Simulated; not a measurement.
# W2Ge4, PBE0: a self-consistent calculation at fixed positions

Program: an electronic-structure code (development build), plane waves with its own PAW datasets. The cell is strained, with displaced atoms. It was generated, and needn't be a real material.

## Input

Lengths are in Å, energies in eV and positions fractional. Keys for the starting density, mixing and convergence are left out.

```yaml
crystal:
  lattice:
    - [-0.008609, 6.6867, -0.00446]
    - [3.339215, -0.004305, -0.001014]
    - [1.668818, 1.672518, -4.483011]
  atoms:
    - { symbol: W, position: [0.937, 0.98807, 0.028288] }
    - { symbol: W, position: [0.469341, 0.029485, 0.024192] }
    - { symbol: Ge, position: [0.20059, 0.353264, 0.310676] }
    - { symbol: Ge, position: [0.6644, 0.32706, 0.318221] }
    - { symbol: Ge, position: [0.327918, 0.620156, 0.655218] }
    - { symbol: Ge, position: [0.836962, 0.674199, 0.725314] }
kpoints:
  mp_grid: { grid: [2, 4, 2], shift: [0, 0, 0] }
magnetization:
  spin_polarized: false
scf:
  occupations: { method: gaussian, width: 0.1223 }
hamiltonian:
  pseudopotentials: { kind: paw }
  xc: pbe0
basis:
  ecutwfc: 420
```

## Result

The hybrid ran on the mesh above. Its free energy and density were then corrected to a 3×6×4 mesh, by adding the change that a PBE run showed between the two meshes.

- Free energy: -37946.9860 eV per cell, -6324.4977 eV per atom (its zero depends on the PAW datasets)
- Valence electrons: 84
- k-points at the start of the run: 12
- Spin: not polarised

Electrons near each atom are the smooth valence density's integral over a sphere (radii in Å: W 1.40, Ge 1.40). The spheres may overlap, only waves up to 11 Å⁻¹ are summed, and the values aren't ionic charges.

| Atom | Electrons |
|---|---|
| W 1 | 12.54 |
| W 2 | 12.45 |
| Ge 3 | 13.19 |
| Ge 4 | 13.28 |
| Ge 5 | 12.97 |
| Ge 6 | 13.25 |

Long-wave Fourier components of the smooth valence density, as its integral over the cell times exp(-iG·r), in electrons:

| h k l | d, Å | Re | Im |
|---|---|---|---|
| 1 0 0 | 6.262 | -2.68 | 0.84 |
| 0 0 1 | 4.481 | 2.94 | -3.68 |
| 1 0 1 | 4.458 | 0.51 | 9.51 |
| 1 0 -1 | 3.158 | 4.17 | 2.06 |
| 2 0 1 | 3.134 | -6.31 | 8.83 |
| 2 0 0 | 3.131 | -10.4 | 11.0 |
| 0 1 1 | 3.130 | -5.81 | -2.66 |
| 0 1 0 | 3.128 | -7.09 | -1.94 |
| 1 -1 0 | 2.950 | 3.12 | 0.31 |
| 1 1 1 | 2.944 | -4.23 | -2.27 |
| 1 -1 -1 | 2.674 | 0.53 | -5.62 |
| 1 1 0 | 2.669 | -0.67 | 9.84 |
| 1 0 2 | 2.393 | -6.30 | -1.22 |
| 2 -1 0 | 2.366 | 40.7 | 1.94 |

This state isn't known to be the ground state.
